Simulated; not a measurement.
# BCeRh3, revPBE: a self-consistent calculation at fixed positions

Program: an electronic-structure code (development build), plane waves with its own PAW datasets. The cell matches entry 1511033 of the Crystallography Open Database, at 1.039 times its volume per atom.

## Input

Lengths are in Å, energies in eV and positions fractional. Keys for the starting density, mixing and convergence are left out.

```yaml
crystal:
  lattice:
    - [4.26692934, 0.0, 0.0]
    - [0.0, 4.26692934, 0.0]
    - [0.0, 0.0, 4.26692934]
  atoms:
    - { symbol: B, position: [0.5, 0.5, 0.5] }
    - { symbol: Ce, position: [0.0, 0.0, 0.0] }
    - { symbol: Rh, position: [0.0, 0.5, 0.5] }
    - { symbol: Rh, position: [0.5, 0.0, 0.5] }
    - { symbol: Rh, position: [0.5, 0.5, 0.0] }
kpoints:
  mp_grid: { grid: [4, 4, 4], shift: [0.0, 0.0, 0.0] }
magnetization:
  spin_polarized: false
scf:
  occupations: { method: gaussian, width: 0.068 }
  lower_state_search: "off"
hamiltonian:
  pseudopotentials: { kind: paw }
  xc: revpbe
basis:
  ecutwfc: 420
```

## Result

- Free energy: -25967.6566 eV per cell, -5193.5313 eV per atom (its zero depends on the PAW datasets)
- Energy extrapolated to zero smearing: -25967.6502 eV per cell
- Valence electrons: 66
- k-points at the start of the run: 10
- Spin: not polarised

Electrons near each atom are the smooth valence density's integral over a sphere (radii in Å: B 1.15, Ce 1.40, Rh 1.40). The spheres may overlap, only waves up to 11 Å⁻¹ are summed, and the values aren't ionic charges.

| Atom | Electrons |
|---|---|
| B 1 | 3.23 |
| Ce 2 | 9.39 |
| Rh 3 | 16.41 |
| Rh 4 | 16.41 |
| Rh 5 | 16.41 |

Long-wave Fourier components of the smooth valence density, as its integral over the cell times exp(-iG·r), in electrons:

| h k l | d, Å | Re | Im |
|---|---|---|---|
| 0 0 1 | 4.267 | -8.19 | 0.00 |
| 0 1 0 | 4.267 | -8.19 | 0.00 |
| 1 0 0 | 4.267 | -8.19 | 0.00 |
| 0 1 1 | 3.017 | -4.88 | 0.00 |
| 0 1 -1 | 3.017 | -4.88 | 0.00 |
| 1 0 1 | 3.017 | -4.88 | 0.00 |
| 1 0 -1 | 3.017 | -4.88 | 0.00 |
| 1 1 0 | 3.017 | -4.88 | 0.00 |
| 1 -1 0 | 3.017 | -4.88 | 0.00 |
| 1 1 1 | 2.463 | 28.5 | 0.00 |
| 1 1 -1 | 2.463 | 28.5 | 0.00 |
| 1 -1 1 | 2.463 | 28.5 | 0.00 |
| 1 -1 -1 | 2.463 | 28.5 | 0.00 |
| 0 0 2 | 2.134 | 24.5 | 0.00 |

This state isn't known to be the ground state.
